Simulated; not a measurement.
# F6SnCu, a composed functional: a self-consistent calculation at fixed positions

Program: an electronic-structure code (development build), plane waves with its own PAW datasets. The cell is strained, with displaced atoms. It was generated, and needn't be a real material.

## Input

Lengths are in Å, energies in eV and positions fractional. Keys for the starting density, mixing and convergence are left out.

```yaml
crystal:
  lattice:
    - [2.855795, 1.634251, 4.268196]
    - [-2.229214, 4.760015, 0.12785]
    - [-2.578468, 1.626105, 4.417981]
  atoms:
    - { symbol: F, position: [0.702549, 0.228442, 0.153858] }
    - { symbol: F, position: [0.280227, 0.752565, 0.839778] }
    - { symbol: F, position: [0.720728, 0.643617, 0.525559] }
    - { symbol: F, position: [0.260995, 0.421897, 0.482169] }
    - { symbol: Sn, position: [0.507411, 0.524665, 0.987491] }
    - { symbol: Cu, position: [0.993634, 0.992724, 0.990892] }
    - { symbol: F, position: [0.258824, 0.12441, 0.122089] }
    - { symbol: F, position: [0.781498, 0.894622, 0.875176] }
kpoints:
  mp_grid: { grid: [4, 4, 5], shift: [0.5, 0.5, 0.5] }
magnetization:
  spin_polarized: false
scf:
  occupations: { method: fermi_dirac, width: 0.0198 }
  lower_state_search: "off"
hamiltonian:
  pseudopotentials: { kind: paw }
  xc: { exchange: r2scan, correlation: pbe }
basis:
  ecutwfc: 500
```

## Result

- Free energy: -17527.3701 eV per cell, -2190.9213 eV per atom (its zero depends on the PAW datasets)
- Energy extrapolated to zero smearing: -17527.3645 eV per cell
- Valence electrons: 75
- k-points at the start of the run: 40
- Spin: not polarised

Electrons near each atom are the smooth valence density's integral over a sphere (radii in Å: F 0.96, Sn 1.40, Cu 1.40). The spheres may overlap, only waves up to 11 Å⁻¹ are summed, and the values aren't ionic charges.

| Atom | Electrons |
|---|---|
| F 1 | 6.80 |
| F 2 | 6.84 |
| F 3 | 6.80 |
| F 4 | 6.72 |
| Sn 5 | 12.84 |
| Cu 6 | 18.72 |
| F 7 | 6.71 |
| F 8 | 6.79 |

Long-wave Fourier components of the smooth valence density, as its integral over the cell times exp(-iG·r), in electrons:

| h k l | d, Å | Re | Im |
|---|---|---|---|
| 1 0 0 | 4.574 | 2.32 | 0.70 |
| 0 1 0 | 4.436 | 7.16 | 3.73 |
| 1 0 1 | 4.322 | 6.35 | 2.84 |
| 0 1 1 | 4.309 | 5.45 | -0.41 |
| 0 0 1 | 3.960 | 28.5 | 2.12 |
| 1 1 1 | 3.882 | 30.3 | 3.15 |
| 1 -1 0 | 3.630 | 29.6 | 2.66 |
| 1 1 0 | 2.871 | 19.6 | 2.88 |
| 1 -1 -1 | 2.702 | 19.0 | -3.74 |
| 1 1 2 | 2.683 | 4.10 | 5.24 |
| 2 0 1 | 2.683 | 14.0 | 3.56 |
| 1 -1 1 | 2.651 | 7.53 | 0.42 |
| 0 2 1 | 2.621 | 7.19 | 0.28 |
| 1 0 -1 | 2.428 | 6.92 | -0.46 |

This state isn't known to be the ground state.
